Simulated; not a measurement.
# Sr2Au2Bi2, r2SCAN: a self-consistent calculation at fixed positions

Program: an electronic-structure code (development build), plane waves with its own PAW datasets. The cell is disordered. It was generated, and needn't be a real material.

## Input

Lengths are in Å, energies in eV and positions fractional. Keys for the starting density, mixing and convergence are left out.

```yaml
crystal:
  lattice:
    - [5.716124, -0.766403, -0.594893]
    - [0.512814, 5.431323, -0.286343]
    - [-0.725523, -0.061607, 6.160202]
  atoms:
    - { symbol: Sr, position: [0.330133, 0.055357, 0.494038] }
    - { symbol: Sr, position: [0.504457, 0.35387, 0.04765] }
    - { symbol: Au, position: [0.951221, 0.206019, 0.833414] }
    - { symbol: Au, position: [0.081062, 0.726568, 0.95614] }
    - { symbol: Bi, position: [0.778296, 0.882664, 0.262333] }
    - { symbol: Bi, position: [0.655036, 0.577371, 0.609898] }
kpoints:
  mp_grid: { grid: [3, 4, 3], shift: [0.0, 0.5, 0.5] }
magnetization:
  spin_polarized: false
scf:
  occupations: { method: fermi_dirac }
  lower_state_search: "off"
hamiltonian:
  pseudopotentials: { kind: paw }
  xc: r2scan
basis:
  ecutwfc: 500
```

## Result

- Free energy: -58261.2584 eV per cell, -9710.2097 eV per atom (its zero depends on the PAW datasets)
- Energy extrapolated to zero smearing: -58261.2179 eV per cell
- Valence electrons: 88
- k-points at the start of the run: 18
- Spin: not polarised

Electrons near each atom are the smooth valence density's integral over a sphere (radii in Å: Sr 1.40, Au 1.40, Bi 1.40). The spheres may overlap, only waves up to 11 Å⁻¹ are summed, and the values aren't ionic charges.

| Atom | Electrons |
|---|---|
| Sr 1 | 8.02 |
| Sr 2 | 8.06 |
| Au 3 | 17.79 |
| Au 4 | 17.77 |
| Bi 5 | 12.94 |
| Bi 6 | 12.95 |

Long-wave Fourier components of the smooth valence density, as the integral over the cell of the density times exp(-iG·r), in electrons:

| h k l | d, Å | Re | Im |
|---|---|---|---|
| 0 0 1 | 6.036 | 13.6 | 11.9 |
| 1 0 0 | 5.654 | 14.2 | 12.8 |
| 0 1 0 | 5.441 | 2.76 | 5.89 |
| 1 0 -1 | 4.668 | 18.8 | -19.5 |
| 0 1 -1 | 4.218 | -13.8 | 9.99 |
| 1 -1 0 | 4.024 | 10.5 | -6.45 |
| 0 1 1 | 3.886 | 7.40 | -9.29 |
| 1 1 0 | 3.825 | 7.99 | 0.59 |
| 1 0 1 | 3.738 | 22.1 | 5.02 |
| 1 1 -1 | 3.582 | -6.07 | 8.16 |
| 1 -1 -1 | 3.506 | -9.11 | 6.05 |
| 1 -1 1 | 3.210 | -12.1 | -4.54 |
| 0 0 2 | 3.018 | 6.30 | 7.57 |
| 1 1 1 | 2.967 | 30.7 | 27.9 |

This state isn't known to be the ground state.
